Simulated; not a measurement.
# PtCdN6C6, r2SCAN: a self-consistent calculation at fixed positions

Program: an electronic-structure code (development build), plane waves with its own PAW datasets. The cell is strained, with displaced atoms. It was generated, and needn't be a real material.

## Input

Lengths are in Å, energies in eV and positions fractional. Keys for the starting density, mixing and convergence are left out.

```yaml
crystal:
  lattice:
    - [0.03142237, 5.61297959, 5.64694903]
    - [5.65758129, 0.00581786, 5.67255354]
    - [5.64769328, 5.62869609, 0.01570587]
  atoms:
    - { symbol: Pt, position: [0.99803358, 0.98950535, 0.00602574] }
    - { symbol: Cd, position: [0.51535476, 0.4987592, 0.5030314] }
    - { symbol: "N", position: [0.28947792, 0.28604417, 0.71125223] }
    - { symbol: "N", position: [0.71459828, 0.70681577, 0.29312478] }
    - { symbol: "N", position: [0.71435274, 0.28838032, 0.27114276] }
    - { symbol: "N", position: [0.29125773, 0.71562443, 0.70689495] }
    - { symbol: "N", position: [0.31591826, 0.70582472, 0.2653072] }
    - { symbol: "N", position: [0.7275025, 0.27543166, 0.71825571] }
    - { symbol: C, position: [0.17563852, 0.1818473, 0.81845014] }
    - { symbol: C, position: [0.81052702, 0.80512636, 0.20304001] }
    - { symbol: C, position: [0.82065404, 0.19245465, 0.17373762] }
    - { symbol: C, position: [0.19012215, 0.82280245, 0.81981049] }
    - { symbol: C, position: [0.16453086, 0.82562467, 0.18542511] }
    - { symbol: C, position: [0.80869505, 0.18359141, 0.80435048] }
kpoints:
  mp_grid: { grid: [3, 3, 3], shift: [0.5, 0.0, 0.0] }
magnetization:
  spin_polarized: false
scf:
  occupations: { method: fermi_dirac }
  lower_state_search: "off"
hamiltonian:
  pseudopotentials: { kind: paw }
  xc: r2scan
total_charge: -1
basis:
  ecutwfc: 500
```

## Result

- Free energy: -24609.6899 eV per cell, -1757.8350 eV per atom (its zero depends on the PAW datasets)
- Energy extrapolated to zero smearing: -24609.5926 eV per cell
- Valence electrons: 93
- k-points at the start of the run: 14
- Spin: not polarised

Electrons near each atom are the smooth valence density's integral over a sphere (radii in Å: Pt 1.40, Cd 1.40, N 1.02, C 1.06). The spheres may overlap, only waves up to 11 Å⁻¹ are summed, and the values aren't ionic charges.

| Atom | Electrons |
|---|---|
| Pt 1 | 17.63 |
| Cd 2 | 18.50 |
| N 3 | 5.14 |
| N 4 | 5.50 |
| N 5 | 5.50 |
| N 6 | 5.13 |
| N 7 | 4.93 |
| N 8 | 5.94 |
| C 9 | 4.36 |
| C 10 | 4.89 |
| C 11 | 4.93 |
| C 12 | 4.38 |
| C 13 | 4.15 |
| C 14 | 5.57 |

Long-wave Fourier components of the smooth valence density, as its integral over the cell times exp(-iG·r), in electrons:

| h k l | d, Å | Re | Im |
|---|---|---|---|
| 1 1 1 | 6.528 | 0.97 | 2.60 |
| 0 1 0 | 6.519 | -0.10 | 0.65 |
| 0 0 1 | 6.504 | 0.44 | -0.47 |
| 1 0 0 | 6.479 | -0.24 | 2.62 |
| 1 1 0 | 5.652 | 51.6 | -1.94 |
| 0 1 1 | 5.637 | 51.7 | 0.80 |
| 1 0 1 | 5.618 | 51.3 | -2.17 |
| 1 2 1 | 4.006 | 20.4 | 0.32 |
| 0 1 -1 | 3.988 | 19.7 | 0.20 |
| 1 1 2 | 3.987 | 19.7 | -3.70 |
| 2 1 1 | 3.981 | 20.4 | -2.37 |
| 1 0 -1 | 3.977 | 20.2 | -1.33 |
| 1 -1 0 | 3.971 | 20.8 | -1.58 |
| 1 2 0 | 3.413 | -0.89 | 2.08 |

This state isn't known to be the ground state.
